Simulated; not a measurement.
# SrSi2H, PBE: a self-consistent calculation at fixed positions

Program: an electronic-structure code (development build), plane waves with its own PAW datasets. The cell is a known structure type with other elements put in, then strained and with its atoms displaced. It was generated, and needn't be a real material.

## Input

Lengths are in Å, energies in eV and positions fractional. Keys for the starting density, mixing and convergence are left out.

```yaml
crystal:
  lattice:
    - [2.122943, 3.60572, -0.037002]
    - [-2.079937, 3.580891, 0.001739]
    - [-0.046275, -0.024318, 4.931167]
  atoms:
    - { symbol: Sr, position: [0.967112, 0.015259, 0.982361] }
    - { symbol: Si, position: [0.699148, 0.627259, 0.560826] }
    - { symbol: H, position: [0.658988, 0.65549, 0.923567] }
    - { symbol: Si, position: [0.356898, 0.307655, 0.450026] }
kpoints:
  mp_grid: { grid: [5, 5, 4], shift: [0.0, 0.5, 0.5] }
magnetization:
  spin_polarized: false
scf:
  occupations: { method: fermi_dirac }
  lower_state_search: "off"
hamiltonian:
  pseudopotentials: { kind: paw }
  xc: pbe
basis:
  ecutwfc: 420
```

## Result

- Free energy: -4832.3571 eV per cell, -1208.0893 eV per atom (its zero depends on the PAW datasets)
- Energy extrapolated to zero smearing: -4832.3270 eV per cell
- Valence electrons: 19
- k-points at the start of the run: 50
- Spin: not polarised

Electrons near each atom are the smooth valence density's integral over a sphere (radii in Å: Sr 1.40, Si 1.40, H 0.66). The spheres may overlap, only waves up to 11 Å⁻¹ are summed, and the values aren't ionic charges.

| Atom | Electrons |
|---|---|
| Sr 1 | 8.09 |
| Si 2 | 3.37 |
| H 3 | 0.67 |
| Si 4 | 3.30 |

Long-wave Fourier components of the smooth valence density, as its integral over the cell times exp(-iG·r), in electrons:

| h k l | d, Å | Re | Im |
|---|---|---|---|
| 0 0 1 | 4.930 | 3.12 | 1.32 |
| 1 0 0 | 3.646 | 3.53 | 2.08 |
| 0 1 0 | 3.609 | 3.36 | -0.32 |
| 1 1 0 | 3.593 | 3.63 | -0.10 |
| 1 0 -1 | 2.961 | 5.96 | 0.89 |
| 0 1 1 | 2.928 | 4.29 | 0.52 |
| 1 1 -1 | 2.917 | 4.21 | -0.48 |
| 1 0 1 | 2.903 | 3.85 | 1.72 |
| 0 1 -1 | 2.897 | 5.70 | 0.13 |
| 1 1 1 | 2.890 | 5.76 | 0.30 |
| 0 0 2 | 2.465 | 4.44 | 1.10 |
| 1 -1 0 | 2.101 | 3.16 | 0.68 |
| 2 1 0 | 2.092 | 3.17 | 0.85 |
| 1 2 0 | 2.071 | 3.08 | 0.16 |

This state isn't known to be the ground state.
